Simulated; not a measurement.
# Mn2As2, PBE with spin-orbit coupling: a self-consistent calculation at fixed positions

Program: an electronic-structure code (development build), plane waves with its own PAW datasets. The cell is a known structure type with other elements put in, at an estimated volume. It was generated, and needn't be a real material.

## Input

Lengths are in Å, energies in eV and positions fractional. Keys for the starting density, mixing and convergence are left out.

```yaml
crystal:
  lattice:
    - [0.0, 5.544054, 5.544054]
    - [2.772027, 0.0, 2.772027]
    - [2.772027, 2.772027, 0.0]
  atoms:
    - { symbol: Mn, position: [0.0, 0.0, 0.0], spin: 3.26, spin_axis: [0.02466, 0.8659, 0.4996] }
    - { symbol: As, position: [0.125, 0.25, 0.25] }
    - { symbol: Mn, position: [0.5, 0.0, 0.0], spin: 3.26, spin_axis: [0.21375, -0.02, -0.97668] }
    - { symbol: As, position: [0.625, 0.25, 0.25] }
kpoints:
  mp_grid: { grid: [3, 6, 6], shift: [0.5, 0.0, 0.0] }
magnetization:
  noncollinear: true
  spin_orbit: true
scf:
  occupations: { method: fermi_dirac }
hamiltonian:
  pseudopotentials: { kind: paw_fr }
  xc: pbe
basis:
  ecutwfc: 420
```

## Result

The moments were held by a constraint that the input above leaves out: spin_locking {"lock_directions": true}.

- Free energy: -17509.7817 eV per cell, -4377.4454 eV per atom (its zero depends on the PAW datasets)
- Energy extrapolated to zero smearing: -17509.7353 eV per cell
- Valence electrons: 60
- k-points at the start of the run: 108
- Spin: spinor wavefunctions
- Total spin moment of the cell: about (0.8, 2.8, -1.6) μB

Electrons near each atom are the smooth valence density's integral over a sphere (radii in Å: Mn 1.40, As 1.40). The spheres may overlap, only waves up to 11 Å⁻¹ are summed, and the values aren't ionic charges. The spin moments are the program's own, under a smooth weight round each atom that overlaps its neighbours', so an atom can show some of a neighbour's spin and they needn't add up to the total.

| Atom | Electrons | Spin moment (x, y, z), μB |
|---|---|---|
| Mn 1 | 14.41 | 0.08, 2.66, 1.53 |
| As 2 | 14.30 | -0.01, -0.05, -0.01 |
| Mn 3 | 14.41 | 0.66, -0.05, -3.00 |
| As 4 | 14.30 | -0.01, -0.01, 0.05 |

Long-wave Fourier components of the smooth valence density, as its integral over the cell times exp(-iG·r), in electrons:

| h k l | d, Å | Re | Im |
|---|---|---|---|
| 0 1 0 | 3.201 | 21.4 | -21.0 |
| 2 0 0 | 3.201 | 21.4 | -21.0 |
| 0 0 1 | 3.201 | 21.4 | -21.0 |
| 2 1 1 | 3.201 | 21.4 | 21.0 |
| 0 1 1 | 2.772 | 0.62 | 0.01 |
| 2 0 1 | 2.772 | 0.62 | -0.01 |
| 2 1 0 | 2.772 | 0.62 | -0.01 |
| 0 1 -1 | 1.960 | 28.8 | 0.00 |
| 2 0 -1 | 1.960 | 28.7 | 0.00 |
| 2 -1 0 | 1.960 | 28.7 | 0.00 |
| 2 2 1 | 1.960 | 28.8 | 0.00 |
| 4 1 1 | 1.960 | 28.7 | 0.00 |
| 2 1 2 | 1.960 | 28.8 | 0.00 |
| 0 1 2 | 1.672 | 12.2 | 11.6 |
